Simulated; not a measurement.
# La2Pd2Si2, LDA with spin-orbit coupling: a self-consistent calculation at fixed positions

Program: an electronic-structure code (development build), plane waves with its own PAW datasets. The cell is a known structure type with other elements put in, at an estimated volume. It was generated, and needn't be a real material.

## Input

Lengths are in Å, energies in eV and positions fractional. Keys for the starting density, mixing and convergence are left out.

```yaml
crystal:
  lattice:
    - [4.33184909, 0.0, 0.0]
    - [-2.16592454, 3.75149355, 0.0]
    - [0.0, 0.0, 8.28180549]
  atoms:
    - { symbol: La, position: [0.0, 0.0, 0.0] }
    - { symbol: La, position: [0.0, 0.0, 0.5] }
    - { symbol: Pd, position: [0.3333, 0.6667, 0.25], spin: 1, spin_axis: [0.0, 0.0, 1.0] }
    - { symbol: Pd, position: [0.6666, 0.3333, 0.75], spin: 1, spin_axis: [0.0, 0.0, 1.0] }
    - { symbol: Si, position: [0.3333, 0.6667, 0.75] }
    - { symbol: Si, position: [0.6666, 0.3333, 0.25] }
kpoints:
  mp_grid: { grid: [5, 5, 2], shift: [0.0, 0.0, 0.0] }
magnetization:
  noncollinear: true
  spin_orbit: true
scf:
  occupations: { method: fermi_dirac }
hamiltonian:
  pseudopotentials: { kind: paw_fr }
  xc: lda
basis:
  ecutwfc: 420
```

## Result

- Free energy: -27078.4037 eV per cell, -4513.0673 eV per atom (its zero depends on the PAW datasets)
- Energy extrapolated to zero smearing: -27078.3128 eV per cell
- Valence electrons: 66
- k-points at the start of the run: 30
- Spin: spinor wavefunctions, with every site's spin moment under 0.01 μB

Electrons near each atom are the smooth valence density's integral over a sphere (radii in Å: La 1.40, Pd 1.40, Si 1.40). The spheres may overlap, only waves up to 11 Å⁻¹ are summed, and the values aren't ionic charges.

| Atom | Electrons |
|---|---|
| La 1 | 8.17 |
| La 2 | 8.17 |
| Pd 3 | 17.43 |
| Pd 4 | 17.43 |
| Si 5 | 3.39 |
| Si 6 | 3.39 |

Long-wave Fourier components of the smooth valence density, as the integral over the cell of the density times exp(-iG·r), in electrons:

| h k l | d, Å | Re | Im |
|---|---|---|---|
| 0 0 2 | 4.141 | -20.2 | 0.00 |
| 0 1 0 | 3.752 | -4.29 | 0.00 |
| 1 -1 0 | 3.752 | -4.30 | 0.00 |
| 1 0 0 | 3.752 | -4.30 | 0.00 |
| 0 1 1 | 3.417 | 19.5 | 0.00 |
| 0 1 -1 | 3.417 | -19.5 | 0.00 |
| 1 0 1 | 3.417 | -19.5 | -0.01 |
| 1 0 -1 | 3.417 | 19.5 | 0.01 |
| 1 -1 1 | 3.417 | 19.5 | 0.01 |
| 1 -1 -1 | 3.417 | -19.5 | -0.01 |
| 0 1 2 | 2.780 | 18.6 | 0.00 |
| 0 1 -2 | 2.780 | 18.6 | 0.00 |
| 1 0 2 | 2.780 | 18.6 | 0.00 |
| 1 0 -2 | 2.780 | 18.6 | 0.00 |

This state isn't known to be the ground state.
